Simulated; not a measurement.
# YGe2Rh2, PBE with spin-orbit coupling: a self-consistent calculation at fixed positions

Program: an electronic-structure code (development build), plane waves with its own PAW datasets. The cell is a crystal's, with a point defect. It was generated, and needn't be a real material.

## Input

Lengths are in Å, energies in eV and positions fractional. Keys for the starting density, mixing and convergence are left out.

```yaml
crystal:
  lattice:
    - [0.023196, 4.041149, 0.017361]
    - [4.05221, 0.023196, -0.022818]
    - [2.066085, 2.010578, -5.047302]
  atoms:
    - { symbol: "Y", position: [0.00863, 0.006956, 0.999799] }
    - { symbol: Ge, position: [0.379113, 0.371644, 0.243159] }
    - { symbol: Rh, position: [0.629513, 0.636869, 0.759281] }
    - { symbol: Rh, position: [0.748069, 0.254144, 0.501085] }
    - { symbol: Ge, position: [0.263624, 0.758546, 0.494188] }
kpoints:
  mp_grid: { grid: [5, 5, 4], shift: [0.5, 0.5, 0.0] }
magnetization:
  noncollinear: true
  spin_orbit: true
scf:
  occupations: { method: fermi_dirac, width: 0.1483 }
hamiltonian:
  pseudopotentials: { kind: paw_fr }
  xc: pbe
basis:
  ecutwfc: 420
```

## Result

- Free energy: -25250.8881 eV per cell, -5050.1776 eV per atom (its zero depends on the PAW datasets)
- Energy extrapolated to zero smearing: -25250.7756 eV per cell
- Valence electrons: 73
- k-points at the start of the run: 51
- Spin: spinor wavefunctions, with every site's spin moment under 0.01 μB

Electrons near each atom are the smooth valence density's integral over a sphere (radii in Å: Y 1.40, Ge 1.40, Rh 1.40). The spheres may overlap, only waves up to 11 Å⁻¹ are summed, and the values aren't ionic charges.

| Atom | Electrons |
|---|---|
| Y 1 | 8.91 |
| Ge 2 | 13.57 |
| Rh 3 | 16.74 |
| Rh 4 | 16.65 |
| Ge 5 | 13.42 |

Long-wave Fourier components of the smooth valence density, as its integral over the cell times exp(-iG·r), in electrons:

| h k l | d, Å | Re | Im |
|---|---|---|---|
| 0 0 1 | 5.044 | -16.8 | 1.97 |
| 0 1 1 | 3.775 | -11.4 | 1.00 |
| 1 0 0 | 3.762 | -11.0 | 3.10 |
| 0 1 0 | 3.745 | -8.91 | -0.36 |
| 1 0 1 | 3.740 | -10.3 | -2.64 |
| 1 1 1 | 2.878 | 4.80 | -0.59 |
| 1 -1 0 | 2.845 | 4.83 | -0.12 |
| 0 1 2 | 2.602 | 14.7 | -1.55 |
| 1 0 -1 | 2.596 | 17.8 | -0.65 |
| 1 0 2 | 2.574 | 15.5 | -0.61 |
| 0 1 -1 | 2.573 | 16.5 | 0.40 |
| 0 0 2 | 2.522 | 4.21 | 0.93 |
| 1 1 2 | 2.502 | 24.3 | -1.04 |
| 1 1 0 | 2.498 | 20.7 | -2.02 |

This state isn't known to be the ground state.
